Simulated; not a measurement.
# YNa3B, r2SCAN: a self-consistent calculation at fixed positions

Program: an electronic-structure code (development build), plane waves with its own PAW datasets. The cell is a known structure type with other elements put in, at an estimated volume. It was generated, and needn't be a real material.

## Input

Lengths are in Å, energies in eV and positions fractional. Keys for the starting density, mixing and convergence are left out.

```yaml
crystal:
  lattice:
    - [4.424644, 0.0, 0.0]
    - [0.0, 4.424644, 0.0]
    - [0.0, 0.0, 4.424644]
  atoms:
    - { symbol: "Y", position: [0.0, 0.0, 0.0] }
    - { symbol: Na, position: [0.0, 0.5, 0.5] }
    - { symbol: Na, position: [0.5, 0.0, 0.5] }
    - { symbol: Na, position: [0.5, 0.5, 0.0] }
    - { symbol: B, position: [0.5, 0.5, 0.5] }
kpoints:
  mp_grid: { grid: [4, 4, 4], shift: [0.0, 0.0, 0.0] }
magnetization:
  spin_polarized: false
scf:
  occupations: { method: methfessel_paxton, width: 0.0753 }
  lower_state_search: "off"
hamiltonian:
  pseudopotentials: { kind: paw }
  xc: r2scan
basis:
  ecutwfc: 500
```

## Result

- Free energy: -8474.8415 eV per cell, -1694.9683 eV per atom (its zero depends on the PAW datasets)
- Energy extrapolated to zero smearing: -8474.8395 eV per cell
- Valence electrons: 41
- k-points at the start of the run: 10
- Spin: not polarised

Electrons near each atom are the smooth valence density's integral over a sphere (radii in Å: Y 1.40, Na 1.40, B 1.15). The spheres may overlap, only waves up to 11 Å⁻¹ are summed, and the values aren't ionic charges.

| Atom | Electrons |
|---|---|
| Y 1 | 8.86 |
| Na 2 | 8.82 |
| Na 3 | 8.82 |
| Na 4 | 8.82 |
| B 5 | 2.53 |

Long-wave Fourier components of the smooth valence density, as its integral over the cell times exp(-iG·r), in electrons:

| h k l | d, Å | Re | Im |
|---|---|---|---|
| 0 0 1 | 4.425 | -2.51 | 0.00 |
| 0 1 0 | 4.425 | -2.51 | 0.00 |
| 1 0 0 | 4.425 | -2.51 | 0.00 |
| 0 1 1 | 3.129 | 0.15 | 0.00 |
| 0 1 -1 | 3.129 | 0.15 | 0.00 |
| 1 0 1 | 3.129 | 0.15 | 0.00 |
| 1 0 -1 | 3.129 | 0.15 | 0.00 |
| 1 1 0 | 3.129 | 0.15 | 0.00 |
| 1 -1 0 | 3.129 | 0.15 | 0.00 |
| 1 1 1 | 2.555 | 21.8 | 0.00 |
| 1 1 -1 | 2.555 | 21.8 | 0.00 |
| 1 -1 1 | 2.555 | 21.8 | 0.00 |
| 1 -1 -1 | 2.555 | 21.8 | 0.00 |
| 0 0 2 | 2.212 | 21.2 | 0.00 |

This state isn't known to be the ground state.
